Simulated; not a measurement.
# Y2Tl2Se2F2, revPBE: a self-consistent calculation at fixed positions

Program: an electronic-structure code (development build), plane waves with its own PAW datasets. The cell is a known structure type with other elements put in, then strained and with its atoms displaced. It was generated, and needn't be a real material.

## Input

Lengths are in Å, energies in eV and positions fractional. Keys for the starting density, mixing and convergence are left out.

```yaml
crystal:
  lattice:
    - [4.249276, -4.8e-05, 0.034629]
    - [-4.8e-05, 4.2072, -0.017343]
    - [0.076841, -0.038483, 9.288916]
  atoms:
    - { symbol: "Y", position: [0.236842, 0.258498, 0.34606] }
    - { symbol: "Y", position: [0.77023, 0.738815, 0.650001] }
    - { symbol: Tl, position: [0.774878, 0.263235, 0.001848] }
    - { symbol: Tl, position: [0.257521, 0.735185, 0.001519] }
    - { symbol: Se, position: [0.742312, 0.756944, 0.189046] }
    - { symbol: Se, position: [0.233725, 0.251478, 0.804274] }
    - { symbol: F, position: [0.744699, 0.239263, 0.497726] }
    - { symbol: F, position: [0.255126, 0.72843, 0.487903] }
kpoints:
  mp_grid: { grid: [4, 4, 2], shift: [0.5, 0.0, 0.5] }
magnetization:
  spin_polarized: false
scf:
  occupations: { method: fermi_dirac }
  lower_state_search: "off"
hamiltonian:
  pseudopotentials: { kind: paw }
  xc: revpbe
basis:
  ecutwfc: 420
```

## Result

- Free energy: -43187.1630 eV per cell, -5398.3954 eV per atom (its zero depends on the PAW datasets)
- Energy extrapolated to zero smearing: -43187.1173 eV per cell
- Valence electrons: 94
- k-points at the start of the run: 16
- Spin: not polarised

Electrons near each atom are the smooth valence density's integral over a sphere (radii in Å: Y 1.40, Tl 1.40, Se 1.40, F 0.96). The spheres may overlap, only waves up to 11 Å⁻¹ are summed, and the values aren't ionic charges.

| Atom | Electrons |
|---|---|
| Y 1 | 8.66 |
| Y 2 | 8.64 |
| Tl 3 | 11.55 |
| Tl 4 | 11.54 |
| Se 5 | 15.17 |
| Se 6 | 15.14 |
| F 7 | 6.70 |
| F 8 | 6.70 |

Long-wave Fourier components of the smooth valence density, as its integral over the cell times exp(-iG·r), in electrons:

| h k l | d, Å | Re | Im |
|---|---|---|---|
| 0 0 1 | 9.288 | 9.92 | -0.78 |
| 0 0 2 | 4.644 | 6.67 | -0.25 |
| 1 0 0 | 4.249 | 2.78 | -0.10 |
| 0 1 0 | 4.207 | -2.47 | -0.10 |
| 1 0 1 | 3.888 | 13.1 | 2.30 |
| 0 1 -1 | 3.844 | -13.5 | 1.04 |
| 1 0 -1 | 3.840 | -11.6 | -1.73 |
| 0 1 1 | 3.820 | 12.6 | -0.22 |
| 1 0 2 | 3.161 | 25.2 | 1.61 |
| 0 1 -2 | 3.131 | -25.9 | 1.16 |
| 1 0 -2 | 3.109 | -25.9 | 0.04 |
| 0 1 2 | 3.105 | 22.4 | 0.38 |
| 0 0 3 | 3.096 | -5.84 | -2.80 |
| 1 1 0 | 2.990 | -7.60 | -1.10 |

This state isn't known to be the ground state.
